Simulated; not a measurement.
# GeCu2Se4Cd, PBE with on-site exact exchange: a self-consistent calculation at fixed positions

Program: an electronic-structure code (development build), plane waves with its own PAW datasets. The cell is strained, with displaced atoms. It was generated, and needn't be a real material.

## Input

Lengths are in Å, energies in eV and positions fractional. Keys for the starting density, mixing and convergence are left out.

```yaml
crystal:
  lattice:
    - [0.050499, 5.789942, 0.060035]
    - [5.664693, 0.050499, 0.086394]
    - [2.774533, 2.8625, -5.430254]
  atoms:
    - { symbol: Ge, position: [0.488979, 0.498966, 0.002269] }
    - { symbol: Cu, position: [0.229607, 0.750024, 0.493791] }
    - { symbol: Cu, position: [0.760618, 0.218762, 0.503673] }
    - { symbol: Se, position: [0.429084, 0.417205, 0.727006] }
    - { symbol: Se, position: [0.591492, 0.162713, 0.252297] }
    - { symbol: Se, position: [0.866447, 0.859941, 0.744395] }
    - { symbol: Se, position: [0.159465, 0.6268, 0.258797] }
    - { symbol: Cd, position: [0.988271, 0.011766, 0.993162] }
kpoints:
  mp_grid: { grid: [4, 4, 3], shift: [0.5, 0.5, 0.0] }
magnetization:
  spin_polarized: true
scf:
  occupations: { method: gaussian, width: 0.0608 }
hamiltonian:
  pseudopotentials: { kind: paw }
  xc: pbe
  hubbard:
    projectors: all-electron-ortho-atomic
    sites: [{ species: Cu, l: d, exx: { coeff: 0.12 } }]
basis:
  ecutwfc: 420
```

## Result

- Free energy: -47666.4727 eV per cell, -5958.3091 eV per atom (its zero depends on the PAW datasets)
- Energy extrapolated to zero smearing: -47666.4727 eV per cell
- Valence electrons: 136
- k-points at the start of the run: 24
- Spin: collinear, with every site's spin moment under 0.01 μB

Electrons near each atom are the smooth valence density's integral over a sphere (radii in Å: Ge 1.40, Cu 1.40, Se 1.40, Cd 1.40). The spheres may overlap, only waves up to 11 Å⁻¹ are summed, and the values aren't ionic charges.

| Atom | Electrons |
|---|---|
| Ge 1 | 13.32 |
| Cu 2 | 18.80 |
| Cu 3 | 18.59 |
| Se 4 | 15.18 |
| Se 5 | 15.23 |
| Se 6 | 15.24 |
| Se 7 | 15.30 |
| Cd 8 | 18.75 |

Long-wave Fourier components of the smooth valence density, as its integral over the cell times exp(-iG·r), in electrons:

| h k l | d, Å | Re | Im |
|---|---|---|---|
| 0 0 1 | 5.501 | -8.65 | 0.18 |
| 1 0 0 | 5.166 | 1.10 | 0.74 |
| 0 1 0 | 5.097 | 2.83 | 0.86 |
| 1 0 1 | 5.080 | -6.59 | 3.22 |
| 0 1 1 | 4.974 | -1.04 | -1.05 |
| 1 1 1 | 4.083 | -4.49 | -3.82 |
| 1 -1 0 | 4.013 | -3.87 | 0.77 |
| 1 1 0 | 3.337 | 62.5 | 48.6 |
| 1 -1 1 | 3.253 | 50.6 | 45.7 |
| 1 -1 -1 | 3.231 | 53.6 | -44.0 |
| 1 1 2 | 3.223 | 48.2 | -38.0 |
| 1 0 -1 | 3.127 | 9.95 | -0.47 |
| 0 1 -1 | 3.121 | 6.29 | -1.47 |
| 1 0 2 | 3.070 | 14.2 | 4.33 |

This state isn't known to be the ground state.
